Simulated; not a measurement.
# S4Cs2Pd3, r2SCAN: a self-consistent calculation at fixed positions

Program: an electronic-structure code (development build), plane waves with its own PAW datasets. The cell is a slab in vacuum. It was generated, and needn't be a real material.

## Input

Lengths are in Å, energies in eV and positions fractional. Keys for the starting density, mixing and convergence are left out.

```yaml
crystal:
  lattice:
    - [6.22813, 0.0, 0.0]
    - [1.215662, 10.550739, 0.0]
    - [0.0, 0.0, 19.3442881]
  atoms:
    - { symbol: S, position: [0.626178, 0.859872, 0.43940619] }
    - { symbol: S, position: [0.560594, 0.105381, 0.56059381] }
    - { symbol: S, position: [0.519225, 0.280755, 0.44249348] }
    - { symbol: S, position: [0.986975, 0.425891, 0.51308438] }
    - { symbol: Cs, position: [0.419831, 0.595097, 0.53198003] }
    - { symbol: Cs, position: [0.112981, 0.934191, 0.53941171] }
    - { symbol: Pd, position: [0.778648, 0.25782, 0.53020824], spin: 1.0 }
    - { symbol: Pd, position: [0.281595, 0.268697, 0.53329409], spin: 1.0 }
    - { symbol: Pd, position: [0.574406, 0.065641, 0.44443826], spin: 1.0 }
kpoints:
  mp_grid: { grid: [3, 2, 1], shift: [0.5, 0.5, 0.0] }
magnetization:
  spin_polarized: true
scf:
  occupations: { method: cold, width: 0.0511 }
hamiltonian:
  pseudopotentials: { kind: paw }
  xc: r2scan
efield:
  axis: 3
  dipole_correction: true
basis:
  ecutwfc: 500
```

## Result

- Free energy: -35955.2121 eV per cell, -3995.0236 eV per atom (its zero depends on the PAW datasets)
- Energy extrapolated to zero smearing: -35955.2121 eV per cell
- Valence electrons: 96
- k-points at the start of the run: 3
- Spin: collinear, with every site's spin moment under 0.01 μB

Electrons near each atom are the smooth valence density's integral over a sphere (radii in Å: S 1.32, Cs 1.40, Pd 1.40). The spheres may overlap, only waves up to 11 Å⁻¹ are summed, and the values aren't ionic charges.

| Atom | Electrons |
|---|---|
| S 1 | 5.30 |
| S 2 | 5.47 |
| S 3 | 5.40 |
| S 4 | 5.29 |
| Cs 5 | 6.67 |
| Cs 6 | 6.68 |
| Pd 7 | 17.38 |
| Pd 8 | 17.34 |
| Pd 9 | 17.54 |

Long-wave Fourier components of the smooth valence density, as its integral over the cell times exp(-iG·r), in electrons:

| h k l | d, Å | Re | Im |
|---|---|---|---|
| 0 0 1 | 19.344 | -90.9 | 3.05 |
| 0 1 0 | 10.551 | 15.6 | -41.0 |
| 0 0 2 | 9.672 | 76.8 | -6.19 |
| 0 1 1 | 9.263 | -9.82 | 34.1 |
| 0 1 -1 | 9.263 | -18.1 | 44.5 |
| 0 1 2 | 7.130 | 1.53 | -25.0 |
| 0 1 -2 | 7.130 | 17.3 | -44.3 |
| 0 0 3 | 6.448 | -57.1 | 9.43 |
| 1 0 0 | 6.187 | -23.4 | 6.45 |
| 1 0 1 | 5.893 | 26.5 | 0.65 |
| 1 0 -1 | 5.893 | 16.2 | -12.2 |
| 1 1 0 | 5.626 | -7.69 | 16.6 |
| 0 1 3 | 5.502 | 7.74 | 15.3 |
| 0 1 -3 | 5.502 | -14.3 | 40.5 |

This state isn't known to be the ground state.
